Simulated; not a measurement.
# TmRbTe2, PBE: a self-consistent calculation at fixed positions

Program: an electronic-structure code (development build), plane waves with its own PAW datasets. The cell is a known structure type with other elements put in, then strained and with its atoms displaced. It was generated, and needn't be a real material.

## Input

Lengths are in Å, energies in eV and positions fractional. Keys for the starting density, mixing and convergence are left out.

```yaml
crystal:
  lattice:
    - [4.4807, -0.170529, 0.147385]
    - [-2.388033, 4.103886, 0.035347]
    - [-2.022, 1.653391, 8.320588]
  atoms:
    - { symbol: Tm, position: [0.010948, 0.999183, 0.003312] }
    - { symbol: Rb, position: [0.495996, 0.479544, 0.496731] }
    - { symbol: Te, position: [0.259531, 0.742184, 0.786045] }
    - { symbol: Te, position: [0.727719, 0.257057, 0.204083] }
kpoints:
  mp_grid: { grid: [5, 5, 2], shift: [0.5, 0.0, 0.5] }
magnetization:
  spin_polarized: false
scf:
  occupations: { method: fermi_dirac }
  lower_state_search: "off"
hamiltonian:
  pseudopotentials: { kind: paw }
  xc: pbe
basis:
  ecutwfc: 420
```

## Result

- Free energy: -30143.5009 eV per cell, -7535.8752 eV per atom (its zero depends on the PAW datasets)
- Energy extrapolated to zero smearing: -30143.2810 eV per cell
- Valence electrons: 64
- k-points at the start of the run: 25
- Spin: not polarised

Electrons near each atom are the smooth valence density's integral over a sphere (radii in Å: Tm 1.40, Rb 1.40, Te 1.40). The spheres may overlap, only waves up to 11 Å⁻¹ are summed, and the values aren't ionic charges.

| Atom | Electrons |
|---|---|
| Tm 1 | 20.73 |
| Rb 2 | 7.48 |
| Te 3 | 14.16 |
| Te 4 | 14.20 |

Long-wave Fourier components of the smooth valence density, as its integral over the cell times exp(-iG·r), in electrons:

| h k l | d, Å | Re | Im |
|---|---|---|---|
| 0 0 1 | 8.334 | 21.2 | -0.37 |
| 0 0 2 | 4.167 | 3.25 | -1.82 |
| 1 -1 -1 | 3.963 | 9.83 | -0.30 |
| 0 1 0 | 3.919 | 11.3 | -0.63 |
| 0 1 1 | 3.880 | 0.80 | -0.22 |
| 1 -1 0 | 3.876 | 0.53 | -2.74 |
| 1 0 0 | 3.782 | 9.95 | -1.44 |
| 1 0 -1 | 3.533 | 0.89 | -0.99 |
| 1 0 1 | 3.361 | 40.7 | 0.10 |
| 1 -1 -2 | 3.341 | 40.5 | -1.69 |
| 0 1 -1 | 3.287 | 40.5 | 0.36 |
| 0 1 2 | 3.219 | 2.85 | -1.94 |
| 1 -1 1 | 3.190 | 3.93 | -1.71 |
| 1 0 -2 | 2.898 | 4.10 | -0.20 |

This state isn't known to be the ground state.
